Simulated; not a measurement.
# Pd4As8, PBE: a self-consistent calculation at fixed positions

Program: an electronic-structure code (development build), plane waves with its own PAW datasets. The cell is strained, with displaced atoms. It was generated, and needn't be a real material.

## Input

Lengths are in Å, energies in eV and positions fractional. Keys for the starting density, mixing and convergence are left out.

```yaml
crystal:
  lattice:
    - [5.981483, 0.032652, -0.040599]
    - [0.032652, 6.074697, -0.012958]
    - [-0.040599, -0.012958, 5.953072]
  atoms:
    - { symbol: Pd, position: [0.998148, 0.005406, 0.996219] }
    - { symbol: Pd, position: [0.505098, 0.015163, 0.49277] }
    - { symbol: Pd, position: [0.499442, 0.493468, 0.998993] }
    - { symbol: Pd, position: [0.991429, 0.504878, 0.500484] }
    - { symbol: As, position: [0.388828, 0.396419, 0.373156] }
    - { symbol: As, position: [0.132727, 0.618748, 0.881184] }
    - { symbol: As, position: [0.866647, 0.103878, 0.620428] }
    - { symbol: As, position: [0.613527, 0.899029, 0.119804] }
    - { symbol: As, position: [0.618329, 0.615337, 0.604337] }
    - { symbol: As, position: [0.885407, 0.386781, 0.11684] }
    - { symbol: As, position: [0.125716, 0.880552, 0.386875] }
    - { symbol: As, position: [0.38644, 0.112878, 0.881743] }
kpoints:
  mp_grid: { grid: [3, 3, 3], shift: [0.5, 0.0, 0.5] }
magnetization:
  spin_polarized: false
scf:
  occupations: { method: fermi_dirac }
  lower_state_search: "off"
hamiltonian:
  pseudopotentials: { kind: paw }
  xc: pbe
basis:
  ecutwfc: 420
```

## Result

- Free energy: -66743.7253 eV per cell, -5561.9771 eV per atom (its zero depends on the PAW datasets)
- Energy extrapolated to zero smearing: -66743.6840 eV per cell
- Valence electrons: 192
- k-points at the start of the run: 14
- Spin: not polarised

Electrons near each atom are the smooth valence density's integral over a sphere (radii in Å: Pd 1.40, As 1.40). The spheres may overlap, only waves up to 11 Å⁻¹ are summed, and the values aren't ionic charges.

| Atom | Electrons |
|---|---|
| Pd 1 | 17.55 |
| Pd 2 | 17.67 |
| Pd 3 | 17.60 |
| Pd 4 | 17.54 |
| As 5 | 14.21 |
| As 6 | 14.14 |
| As 7 | 14.19 |
| As 8 | 14.19 |
| As 9 | 14.18 |
| As 10 | 14.14 |
| As 11 | 14.10 |
| As 12 | 14.20 |

Long-wave Fourier components of the smooth valence density, as the integral over the cell of the density times exp(-iG·r), in electrons:

| h k l | d, Å | Re | Im |
|---|---|---|---|
| 0 1 0 | 6.074 | 0.65 | -0.92 |
| 1 0 0 | 5.981 | -2.87 | 1.31 |
| 0 0 1 | 5.953 | -0.42 | -1.12 |
| 1 1 0 | 4.285 | 2.22 | 4.32 |
| 0 1 -1 | 4.261 | 1.22 | -4.05 |
| 1 0 -1 | 4.248 | 0.60 | -4.51 |
| 0 1 1 | 4.243 | 0.45 | -1.29 |
| 1 -1 0 | 4.239 | -2.98 | -0.91 |
| 1 0 1 | 4.191 | 0.37 | -1.25 |
| 1 1 -1 | 3.499 | 17.1 | -1.72 |
| 1 -1 -1 | 3.464 | 15.4 | 1.96 |
| 1 1 1 | 3.457 | 14.2 | 0.85 |
| 1 -1 1 | 3.442 | 14.8 | 3.26 |
| 0 2 0 | 3.037 | 60.7 | -3.17 |

This state isn't known to be the ground state.
